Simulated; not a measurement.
# Eu3TaO6, r2SCAN: a self-consistent calculation at fixed positions

Program: an electronic-structure code (development build), plane waves with its own PAW datasets. The cell matches entry 1534530 of the Crystallography Open Database, at 1.029 times its volume per atom.

## Input

Lengths are in Å, energies in eV and positions fractional. Keys for the starting density, mixing and convergence are left out.

```yaml
crystal:
  lattice:
    - [0.0, 4.19452677, 4.19452677]
    - [4.19452677, 0.0, 4.19452677]
    - [4.19452677, 4.19452677, 0.0]
  atoms:
    - { symbol: Eu, position: [0.5, 0.5, 0.5] }
    - { symbol: Ta, position: [0.0, 0.0, 0.0] }
    - { symbol: O, position: [0.75, 0.25, 0.25] }
    - { symbol: O, position: [0.25, 0.75, 0.25] }
    - { symbol: O, position: [0.25, 0.75, 0.75] }
    - { symbol: O, position: [0.75, 0.25, 0.75] }
    - { symbol: O, position: [0.25, 0.25, 0.75] }
    - { symbol: O, position: [0.75, 0.75, 0.25] }
    - { symbol: Eu, position: [0.25, 0.25, 0.25] }
    - { symbol: Eu, position: [0.75, 0.75, 0.75] }
kpoints:
  mp_grid: { grid: [4, 4, 4], shift: [0.0, 0.0, 0.0] }
magnetization:
  spin_polarized: true
scf:
  occupations: { method: fermi_dirac }
hamiltonian:
  pseudopotentials: { kind: paw }
  xc: r2scan
basis:
  ecutwfc: 500
```

## Result

- Free energy: -39709.9959 eV per cell, -3970.9996 eV per atom (its zero depends on the PAW datasets)
- Energy extrapolated to zero smearing: -39709.9468 eV per cell
- Valence electrons: 100
- k-points at the start of the run: 36 (the crystal's symmetry wasn't imposed)
- Spin: collinear
- Total spin moment of the cell: about 20.0 μB

Electrons near each atom are the smooth valence density's integral over a sphere (radii in Å: Eu 1.40, Ta 1.40, O 0.95). The spheres may overlap, only waves up to 11 Å⁻¹ are summed, and the values aren't ionic charges. The spin moments are the program's own, from other spheres that don't overlap.

| Atom | Electrons | Spin moment, μB |
|---|---|---|
| Eu 1 | 15.54 | 5.79 |
| Ta 2 | 11.24 | 0.06 |
| O 3 | 5.74 | -0.03 |
| O 4 | 5.74 | -0.03 |
| O 5 | 5.74 | -0.03 |
| O 6 | 5.74 | -0.03 |
| O 7 | 5.74 | -0.03 |
| O 8 | 5.74 | -0.03 |
| Eu 9 | 14.69 | 6.84 |
| Eu 10 | 14.69 | 6.84 |

Long-wave Fourier components of the smooth valence density, as its integral over the cell times exp(-iG·r), in electrons:

| h k l | d, Å | Re | Im |
|---|---|---|---|
| 0 0 1 | 4.843 | -3.77 | 0.00 |
| 0 1 0 | 4.843 | -3.77 | 0.00 |
| 1 0 0 | 4.843 | -3.77 | 0.00 |
| 1 1 1 | 4.843 | -3.77 | 0.00 |
| 0 1 1 | 4.194 | 7.03 | 0.00 |
| 1 0 1 | 4.194 | 7.03 | 0.00 |
| 1 1 0 | 4.194 | 7.03 | 0.00 |
| 0 1 -1 | 2.966 | 26.2 | 0.00 |
| 1 0 -1 | 2.966 | 26.2 | 0.00 |
| 1 1 2 | 2.966 | 26.2 | 0.00 |
| 1 2 1 | 2.966 | 26.2 | 0.00 |
| 1 -1 0 | 2.966 | 26.2 | 0.00 |
| 2 1 1 | 2.966 | 26.2 | 0.00 |
| 0 1 2 | 2.529 | -2.99 | 0.00 |

This state isn't known to be the ground state.
